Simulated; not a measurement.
# Be4C2, PBE: a self-consistent calculation at fixed positions

Program: an electronic-structure code (development build), plane waves with its own PAW datasets. The cell is strained, with displaced atoms. It was generated, and needn't be a real material.

## Input

Lengths are in Å, energies in eV and positions fractional. Keys for the starting density, mixing and convergence are left out.

```yaml
crystal:
  lattice:
    - [-4.206002, 2.120554, 2.079446]
    - [2.216471, 0.054368, 2.252018]
    - [2.173846, 2.16525, 0.096993]
  atoms:
    - { symbol: Be, position: [0.130561, 0.369452, 0.373324] }
    - { symbol: Be, position: [0.623461, 0.871386, 0.890696] }
    - { symbol: Be, position: [0.373678, 0.119347, 0.133508] }
    - { symbol: Be, position: [0.868207, 0.607996, 0.645006] }
    - { symbol: C, position: [0.989113, 0.004499, 0.998615] }
    - { symbol: C, position: [0.494307, 0.490911, 0.510685] }
kpoints:
  mp_grid: { grid: [4, 7, 7], shift: [0.5, 0.5, 0.0] }
magnetization:
  spin_polarized: false
scf:
  occupations: { method: fermi_dirac }
  lower_state_search: "off"
hamiltonian:
  pseudopotentials: { kind: paw }
  xc: pbe
basis:
  ecutwfc: 420
```

## Result

- Free energy: -874.1195 eV per cell, -145.6866 eV per atom (its zero depends on the PAW datasets)
- Energy extrapolated to zero smearing: -874.1195 eV per cell
- Valence electrons: 16
- k-points at the start of the run: 98
- Spin: not polarised

Electrons near each atom are the smooth valence density's integral over a sphere (radii in Å: Be 1.31, C 1.06). The spheres may overlap, only waves up to 11 Å⁻¹ are summed, and the values aren't ionic charges.

| Atom | Electrons |
|---|---|
| Be 1 | 3.17 |
| Be 2 | 3.26 |
| Be 3 | 3.18 |
| Be 4 | 3.22 |
| C 5 | 4.17 |
| C 6 | 4.21 |

Long-wave Fourier components of the smooth valence density, as its integral over the cell times exp(-iG·r), in electrons:

| h k l | d, Å | Re | Im |
|---|---|---|---|
| 1 0 0 | 4.885 | -0.07 | 0.10 |
| 1 -1 -1 | 2.658 | -0.08 | 0.15 |
| 0 1 0 | 2.642 | -0.02 | -0.23 |
| 0 1 1 | 2.585 | 4.29 | -0.07 |
| 0 0 1 | 2.568 | 0.05 | 0.15 |
| 1 -1 0 | 2.499 | 4.01 | 0.17 |
| 2 0 0 | 2.442 | 3.74 | 0.42 |
| 1 0 -1 | 2.436 | 3.85 | 0.32 |
| 1 1 0 | 2.181 | 2.33 | 0.17 |
| 2 -1 -1 | 2.146 | 2.27 | 0.36 |
| 1 0 1 | 2.139 | 2.27 | 0.13 |
| 1 1 1 | 2.034 | -0.03 | 0.04 |
| 2 -1 0 | 1.958 | -0.03 | 0.18 |
| 2 0 -1 | 1.927 | 0.02 | -0.02 |

This state isn't known to be the ground state.
